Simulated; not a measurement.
# WF, a composed functional: a self-consistent calculation at fixed positions

Program: an electronic-structure code (development build), plane waves with its own PAW datasets. The cell is a known structure type with other elements put in, then strained and with its atoms displaced. It was generated, and needn't be a real material.

## Input

Lengths are in Å, energies in eV and positions fractional. Keys for the starting density, mixing and convergence are left out.

```yaml
crystal:
  lattice:
    - [3.067866, 0.030467, -0.019726]
    - [-1.507548, 2.61317, 0.000454]
    - [-0.019278, -0.010618, 2.972091]
  atoms:
    - { symbol: W, position: [0.010038, 0.025262, 0.97502] }
    - { symbol: F, position: [0.676125, 0.365923, 0.47315] }
kpoints:
  mp_grid: { grid: [7, 7, 6], shift: [0.5, 0.5, 0.0] }
magnetization:
  spin_polarized: false
scf:
  occupations: { method: fermi_dirac }
  lower_state_search: "off"
hamiltonian:
  pseudopotentials: { kind: paw }
  xc: { exchange: r2scan, correlation: pbesol }
basis:
  ecutwfc: 500
```

## Result

- Free energy: -11216.2056 eV per cell, -5608.1028 eV per atom (its zero depends on the PAW datasets)
- Energy extrapolated to zero smearing: -11216.1736 eV per cell
- Valence electrons: 21
- k-points at the start of the run: 148
- Spin: not polarised

Electrons near each atom are the smooth valence density's integral over a sphere (radii in Å: W 1.40, F 0.96). The spheres may overlap, only waves up to 11 Å⁻¹ are summed, and the values aren't ionic charges.

| Atom | Electrons |
|---|---|
| W 1 | 12.36 |
| F 2 | 6.82 |

Long-wave Fourier components of the smooth valence density, as its integral over the cell times exp(-iG·r), in electrons:

| h k l | d, Å | Re | Im |
|---|---|---|---|
| 0 0 1 | 2.972 | 2.02 | 0.26 |
| 1 0 0 | 2.672 | 4.08 | 3.98 |
| 0 1 0 | 2.628 | 2.83 | -4.59 |
| 1 -1 0 | 2.627 | 4.31 | -3.92 |
| 1 0 -1 | 2.002 | 4.95 | -4.72 |
| 0 1 -1 | 1.976 | 6.69 | 1.34 |
| 1 -1 -1 | 1.975 | 5.82 | 3.19 |
| 1 0 1 | 1.973 | 6.12 | -2.87 |
| 0 1 1 | 1.962 | 5.81 | 3.37 |
| 1 -1 1 | 1.961 | 4.41 | 4.81 |
| 1 1 0 | 1.534 | 4.74 | -1.19 |
| 2 -1 0 | 1.534 | 4.85 | 0.31 |
| 1 -2 0 | 1.508 | 4.47 | 1.43 |
| 0 0 2 | 1.486 | 4.48 | 1.52 |

This state isn't known to be the ground state.
